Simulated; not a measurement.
# S4Au2Nb2, a composed functional: a self-consistent calculation at fixed positions

Program: an electronic-structure code (development build), plane waves with its own PAW datasets. The cell is a known structure type with other elements put in, then strained and with its atoms displaced. It was generated, and needn't be a real material.

## Input

Lengths are in Å, energies in eV and positions fractional. Keys for the starting density, mixing and convergence are left out.

```yaml
crystal:
  lattice:
    - [1.532147, 2.868322, -0.054253]
    - [-1.636798, 2.928741, -0.002749]
    - [-0.240494, -0.153673, 15.551407]
  atoms:
    - { symbol: S, position: [0.956623, 0.032154, 0.149963] }
    - { symbol: S, position: [0.929208, 0.042198, 0.665092] }
    - { symbol: S, position: [0.982616, 0.039442, 0.350245] }
    - { symbol: S, position: [0.917684, 0.01133, 0.841967] }
    - { symbol: Au, position: [0.991599, 0.042529, 0.484568] }
    - { symbol: Au, position: [0.960536, 0.987934, 0.007747] }
    - { symbol: Nb, position: [0.279648, 0.366294, 0.249947] }
    - { symbol: Nb, position: [0.628071, 0.701428, 0.743632] }
kpoints:
  mp_grid: { grid: [7, 6, 2], shift: [0.0, 0.0, 0.0] }
magnetization:
  spin_polarized: false
scf:
  occupations: { method: fermi_dirac }
  lower_state_search: "off"
hamiltonian:
  pseudopotentials: { kind: paw }
  xc:
    exchange: { pbe: { weight: 1.0, kappa: 0.478, mu: 0.1857 } }
    correlation: pbe
basis:
  ecutwfc: 420
```

## Result

- Free energy: -38784.6831 eV per cell, -4848.0854 eV per atom (its zero depends on the PAW datasets)
- Energy extrapolated to zero smearing: -38784.6571 eV per cell
- Valence electrons: 88
- k-points at the start of the run: 44
- Spin: not polarised

Electrons near each atom are the smooth valence density's integral over a sphere (radii in Å: S 1.32, Au 1.40, Nb 1.40). The spheres may overlap, only waves up to 11 Å⁻¹ are summed, and the values aren't ionic charges.

| Atom | Electrons |
|---|---|
| S 1 | 5.74 |
| S 2 | 5.91 |
| S 3 | 5.94 |
| S 4 | 5.58 |
| Au 5 | 17.93 |
| Au 6 | 17.83 |
| Nb 7 | 11.68 |
| Nb 8 | 12.16 |

Long-wave Fourier components of the smooth valence density, as its integral over the cell times exp(-iG·r), in electrons:

| h k l | d, Å | Re | Im |
|---|---|---|---|
| 0 0 1 | 15.543 | -0.22 | -2.24 |
| 0 0 2 | 7.771 | 3.54 | 0.95 |
| 0 0 3 | 5.181 | 1.77 | -8.81 |
| 0 0 4 | 3.886 | 33.6 | 4.40 |
| 0 0 5 | 3.109 | -0.89 | -8.34 |
| 1 1 0 | 2.897 | 24.1 | 1.93 |
| 1 1 -1 | 2.858 | -9.55 | 7.50 |
| 1 1 1 | 2.837 | 9.11 | 5.96 |
| 0 1 0 | 2.823 | 24.5 | -2.50 |
| 0 1 1 | 2.787 | -10.4 | 4.65 |
| 0 1 -1 | 2.769 | 11.5 | 2.74 |
| 1 0 0 | 2.735 | 23.7 | 4.47 |
| 1 1 -2 | 2.733 | 23.4 | -0.01 |
| 1 0 -1 | 2.711 | 11.0 | 6.91 |

This state isn't known to be the ground state.
